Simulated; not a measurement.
# Br8Li2, PBE: a self-consistent calculation at fixed positions

Program: an electronic-structure code (development build), plane waves with its own PAW datasets. The cell is a known structure type with other elements put in, at an estimated volume. It was generated, and needn't be a real material.

## Input

Lengths are in Å, energies in eV and positions fractional. Keys for the starting density, mixing and convergence are left out.

```yaml
crystal:
  lattice:
    - [-4.348021, 4.348021, 3.920807]
    - [4.348021, -4.348021, 3.920807]
    - [4.348021, 4.348021, -3.920807]
  atoms:
    - { symbol: Br, position: [0.361, 0.804, 0.557] }
    - { symbol: Br, position: [0.804, 0.747, 0.443] }
    - { symbol: Br, position: [0.747, 0.804, 0.943] }
    - { symbol: Br, position: [0.804, 0.361, 0.057] }
    - { symbol: Br, position: [0.639, 0.196, 0.443] }
    - { symbol: Br, position: [0.196, 0.639, 0.943] }
    - { symbol: Br, position: [0.253, 0.196, 0.057] }
    - { symbol: Br, position: [0.196, 0.253, 0.557] }
    - { symbol: Li, position: [0.125, 0.875, 0.25] }
    - { symbol: Li, position: [0.875, 0.125, 0.75] }
kpoints:
  mp_grid: { grid: [3, 3, 3], shift: [0.5, 0.5, 0.5] }
magnetization:
  spin_polarized: false
scf:
  occupations: { method: fermi_dirac }
  lower_state_search: "off"
hamiltonian:
  pseudopotentials: { kind: paw }
  xc: pbe
basis:
  ecutwfc: 420
```

## Result

- Free energy: -22676.4271 eV per cell, -2267.6427 eV per atom (its zero depends on the PAW datasets)
- Energy extrapolated to zero smearing: -22676.1231 eV per cell
- Valence electrons: 62
- k-points at the start of the run: 6
- Spin: not polarised

Electrons near each atom are the smooth valence density's integral over a sphere (radii in Å: Br 1.40, Li 1.40). The spheres may overlap, only waves up to 11 Å⁻¹ are summed, and the values aren't ionic charges.

| Atom | Electrons |
|---|---|
| Br 1 | 5.82 |
| Br 2 | 5.82 |
| Br 3 | 5.82 |
| Br 4 | 5.82 |
| Br 5 | 5.82 |
| Br 6 | 5.82 |
| Br 7 | 5.82 |
| Br 8 | 5.82 |
| Li 9 | 2.50 |
| Li 10 | 2.50 |

Long-wave Fourier components of the smooth valence density, as its integral over the cell times exp(-iG·r), in electrons:

| h k l | d, Å | Re | Im |
|---|---|---|---|
| 0 1 0 | 5.824 | 3.46 | 0.00 |
| 0 1 -1 | 5.824 | -3.46 | 0.00 |
| 1 0 0 | 5.824 | 3.46 | 0.00 |
| 1 0 -1 | 5.824 | 3.46 | 0.00 |
| 1 -1 1 | 4.348 | -8.53 | 0.00 |
| 1 -1 -1 | 4.348 | 8.53 | 0.00 |
| 0 1 1 | 3.484 | -5.48 | 0.00 |
| 0 1 -2 | 3.484 | 5.48 | 0.00 |
| 1 0 1 | 3.484 | 5.48 | 0.00 |
| 1 0 -2 | 3.484 | 5.48 | 0.00 |
| 1 -2 0 | 3.484 | 5.48 | 0.00 |
| 1 -2 1 | 3.484 | 5.48 | 0.00 |
| 2 -1 0 | 3.484 | 5.48 | 0.00 |
| 2 -1 -1 | 3.484 | -5.48 | 0.00 |

This state isn't known to be the ground state.
